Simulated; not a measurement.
# Pr2Si4Au4, r2SCAN: a self-consistent calculation at fixed positions

Program: an electronic-structure code (development build), plane waves with its own PAW datasets. The cell matches entry 1510459 of the Crystallography Open Database, at 1.030 times its volume per atom.

## Input

Lengths are in Å, energies in eV and positions fractional. Keys for the starting density, mixing and convergence are left out.

```yaml
crystal:
  lattice:
    - [-4.34552542, 4.34552542, 10.29070509]
    - [2.17276271, -2.17276271, 5.14535255]
    - [2.17276271, 2.17276271, -5.14535255]
  atoms:
    - { symbol: Pr, position: [0.0, 0.0, 0.0], spin: 2.0 }
    - { symbol: Pr, position: [0.5, 0.0, 0.0], spin: -2.0 }
    - { symbol: Si, position: [0.195, 0.39, 0.0] }
    - { symbol: Si, position: [0.695, 0.39, 0.0] }
    - { symbol: Si, position: [0.305, 0.61, 0.0] }
    - { symbol: Si, position: [0.805, 0.61, 0.0] }
    - { symbol: Au, position: [0.375, 0.25, 0.5] }
    - { symbol: Au, position: [0.875, 0.25, 0.5] }
    - { symbol: Au, position: [0.125, 0.75, 0.5] }
    - { symbol: Au, position: [0.625, 0.75, 0.5] }
kpoints:
  mp_grid: { grid: [3, 5, 6], shift: [0.0, 0.0, 0.0] }
magnetization:
  spin_polarized: true
scf:
  occupations: { method: fermi_dirac }
hamiltonian:
  pseudopotentials: { kind: paw }
  xc: r2scan
basis:
  ecutwfc: 500
```

## Result

- Free energy: -69114.3448 eV per cell, -6911.4345 eV per atom (its zero depends on the PAW datasets)
- Energy extrapolated to zero smearing: -69114.2529 eV per cell
- Valence electrons: 118
- k-points at the start of the run: 46
- Spin: collinear
- Total spin moment of the cell: about 0.0 μB

Electrons near each atom are the smooth valence density's integral over a sphere (radii in Å: Pr 1.40, Si 1.40, Au 1.40). The spheres may overlap, only waves up to 11 Å⁻¹ are summed, and the values aren't ionic charges. The spin moments are the program's own, from other spheres that don't overlap.

| Atom | Electrons | Spin moment, μB |
|---|---|---|
| Pr 1 | 10.40 | 2.25 |
| Pr 2 | 10.40 | -2.25 |
| Si 3 | 3.54 | 0.00 |
| Si 4 | 3.54 | 0.00 |
| Si 5 | 3.54 | 0.00 |
| Si 6 | 3.54 | 0.00 |
| Au 7 | 18.01 | 0.00 |
| Au 8 | 18.01 | 0.00 |
| Au 9 | 18.01 | 0.00 |
| Au 10 | 18.01 | 0.00 |

Long-wave Fourier components of the smooth valence density, as its integral over the cell times exp(-iG·r), in electrons:

| h k l | d, Å | Re | Im |
|---|---|---|---|
| 2 1 -1 | 5.145 | -43.0 | 0.00 |
| 0 1 -1 | 4.003 | 9.50 | 0.00 |
| 0 1 0 | 4.003 | 9.50 | 0.00 |
| 2 0 -1 | 4.003 | 9.50 | 0.00 |
| 2 0 0 | 4.003 | 9.50 | 0.00 |
| 0 0 1 | 3.073 | -31.9 | 0.00 |
| 2 -1 0 | 3.073 | -31.9 | 0.00 |
| 2 2 -2 | 2.692 | 10.8 | 0.00 |
| 2 2 -1 | 2.692 | 10.7 | 0.00 |
| 4 1 -2 | 2.692 | 10.7 | 0.00 |
| 4 1 -1 | 2.692 | 10.7 | 0.00 |
| 0 2 -1 | 2.638 | 51.1 | 0.00 |
| 2 1 -2 | 2.638 | 51.1 | 0.00 |
| 2 1 0 | 2.638 | 51.1 | 0.00 |

This state isn't known to be the ground state. An open f shell has many self-consistent states, and a run often ends in a higher one.
